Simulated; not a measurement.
# Sb2F6, a composed functional: a self-consistent calculation at fixed positions

Program: an electronic-structure code (development build), plane waves with its own PAW datasets. The cell is a known structure type with other elements put in, at an estimated volume, with no exact symmetry. It was generated, and needn't be a real material.

## Input

Lengths are in Å, energies in eV and positions fractional. Keys for the starting density, mixing and convergence are left out.

```yaml
crystal:
  lattice:
    - [2.3770121, 3.63909817, -0.06705674]
    - [2.42979314, -3.67412032, 0.05188001]
    - [0.02225907, 0.11574895, -7.0729165]
  atoms:
    - { symbol: Sb, position: [0.207389, 0.77979, 0.74818] }
    - { symbol: Sb, position: [0.8016, 0.211933, 0.25267] }
    - { symbol: F, position: [0.612544, 0.70069, 0.753442] }
    - { symbol: F, position: [0.711423, 0.60777, 0.248391] }
    - { symbol: F, position: [0.031916, 0.444801, 0.93318] }
    - { symbol: F, position: [0.039058, 0.438665, 0.563747] }
    - { symbol: F, position: [0.448976, 0.047556, 0.073846] }
    - { symbol: F, position: [0.445873, 0.035524, 0.424547] }
kpoints:
  mp_grid: { grid: [5, 5, 3], shift: [0.5, 0.0, 0.0] }
magnetization:
  spin_polarized: false
scf:
  occupations: { method: fermi_dirac }
  lower_state_search: "off"
hamiltonian:
  pseudopotentials: { kind: paw }
  xc:
    exchange: { pbe: { weight: 1.0, kappa: 0.644, mu: 0.2206 } }
    correlation: pbesol
basis:
  ecutwfc: 420
```

## Result

- Free energy: -17837.6933 eV per cell, -2229.7117 eV per atom (its zero depends on the PAW datasets)
- Energy extrapolated to zero smearing: -17837.6933 eV per cell
- Valence electrons: 72
- k-points at the start of the run: 38
- Spin: not polarised

Electrons near each atom are the smooth valence density's integral over a sphere (radii in Å: Sb 1.40, F 0.96). The spheres may overlap, only waves up to 11 Å⁻¹ are summed, and the values aren't ionic charges.

| Atom | Electrons |
|---|---|
| Sb 1 | 13.50 |
| Sb 2 | 13.55 |
| F 3 | 6.75 |
| F 4 | 6.74 |
| F 5 | 6.76 |
| F 6 | 6.76 |
| F 7 | 6.75 |
| F 8 | 6.78 |

Long-wave Fourier components of the smooth valence density, as the integral over the cell of the density times exp(-iG·r), in electrons:

| h k l | d, Å | Re | Im |
|---|---|---|---|
| 0 0 1 | 7.070 | -0.14 | -0.75 |
| 0 1 0 | 4.043 | -1.70 | 2.14 |
| 1 0 0 | 3.989 | 0.40 | 2.95 |
| 1 -1 0 | 3.655 | -27.2 | 0.41 |
| 0 0 2 | 3.535 | -16.4 | 0.45 |
| 0 1 -1 | 3.529 | 20.4 | 7.11 |
| 1 0 1 | 3.510 | 19.5 | 6.31 |
| 0 1 1 | 3.491 | -20.8 | -7.04 |
| 1 0 -1 | 3.440 | -19.8 | -5.42 |
| 1 -1 1 | 3.291 | -2.30 | -0.35 |
| 1 -1 -1 | 3.204 | 2.91 | -0.94 |
| 0 1 -2 | 2.678 | 1.36 | -12.1 |
| 1 0 2 | 2.677 | 0.79 | -11.5 |
| 0 1 2 | 2.645 | 1.20 | -12.1 |

This state isn't known to be the ground state.
